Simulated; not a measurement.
# SC2H6, a composed functional: a self-consistent calculation at fixed positions

Program: an electronic-structure code (development build), plane waves with its own PAW datasets. The system is an isolated atom, molecule or cluster in a periodic box.

## Input

Lengths are in Å, energies in eV and positions fractional. Keys for the starting density, mixing and convergence are left out.

```yaml
crystal:
  lattice:
    - [10.287974, 0.0, 0.0]
    - [0.0, 9.658544, 0.0]
    - [0.0, 0.0, 9.817887]
  atoms:
    - { symbol: S, position: [0.542819195, 0.616376191, 0.357698832] }
    - { symbol: C, position: [0.435814697, 0.552983652, 0.493349863] }
    - { symbol: C, position: [0.493546522, 0.430446515, 0.559393522] }
    - { symbol: H, position: [0.658645439, 0.578433766, 0.418908044] }
    - { symbol: H, position: [0.411023886, 0.636399985, 0.562756483] }
    - { symbol: H, position: [0.341354561, 0.52409109, 0.445118282] }
    - { symbol: H, position: [0.578655878, 0.470280693, 0.610559434] }
    - { symbol: H, position: [0.518799916, 0.363600015, 0.492440171] }
    - { symbol: H, position: [0.431497286, 0.396775646, 0.642301168] }
kpoints:
  mp_grid: { grid: [1, 1, 1], shift: [0.0, 0.0, 0.0] }
magnetization:
  spin_polarized: false
scf:
  occupations: { method: fermi_dirac }
  lower_state_search: "off"
hamiltonian:
  pseudopotentials: { kind: paw }
  xc: { exchange: r2scan, correlation: pbe }
basis:
  ecutwfc: 500
```

## Result

- Free energy: -1506.4583 eV per cell, -167.3843 eV per atom (its zero depends on the PAW datasets)
- Energy extrapolated to zero smearing: -1506.4583 eV per cell
- Valence electrons: 20
- k-points at the start of the run: 1
- Spin: not polarised

Electrons near each atom are the smooth valence density's integral over a sphere (radii in Å: S 1.32, C 1.06, H 0.66). The spheres may overlap, only waves up to 11 Å⁻¹ are summed, and the values aren't ionic charges.

| Atom | Electrons |
|---|---|
| S 1 | 5.63 |
| C 2 | 4.57 |
| C 3 | 4.90 |
| H 4 | 0.73 |
| H 5 | 0.90 |
| H 6 | 0.86 |
| H 7 | 0.91 |
| H 8 | 1.07 |
| H 9 | 0.89 |

Long-wave Fourier components of the smooth valence density, as its integral over the cell times exp(-iG·r), in electrons:

| h k l | d, Å | Re | Im |
|---|---|---|---|
| 1 0 0 | 10.288 | -17.3 | -0.46 |
| 0 0 1 | 9.818 | -15.7 | -2.33 |
| 0 1 0 | 9.659 | -15.8 | 3.21 |
| 1 0 1 | 7.103 | 14.9 | 2.81 |
| 1 0 -1 | 7.103 | 12.1 | -0.82 |
| 1 1 0 | 7.042 | 13.2 | -1.82 |
| 1 -1 0 | 7.042 | 14.1 | 3.15 |
| 0 1 1 | 6.885 | 16.4 | -0.57 |
| 0 1 -1 | 6.885 | 8.76 | -3.20 |
| 1 1 1 | 5.722 | -15.1 | 0.13 |
| 1 1 -1 | 5.722 | -6.52 | 0.45 |
| 1 -1 1 | 5.722 | -8.37 | -4.06 |
| 1 -1 -1 | 5.722 | -13.4 | -0.67 |
| 2 0 0 | 5.144 | 11.3 | 0.75 |

This state isn't known to be the ground state.
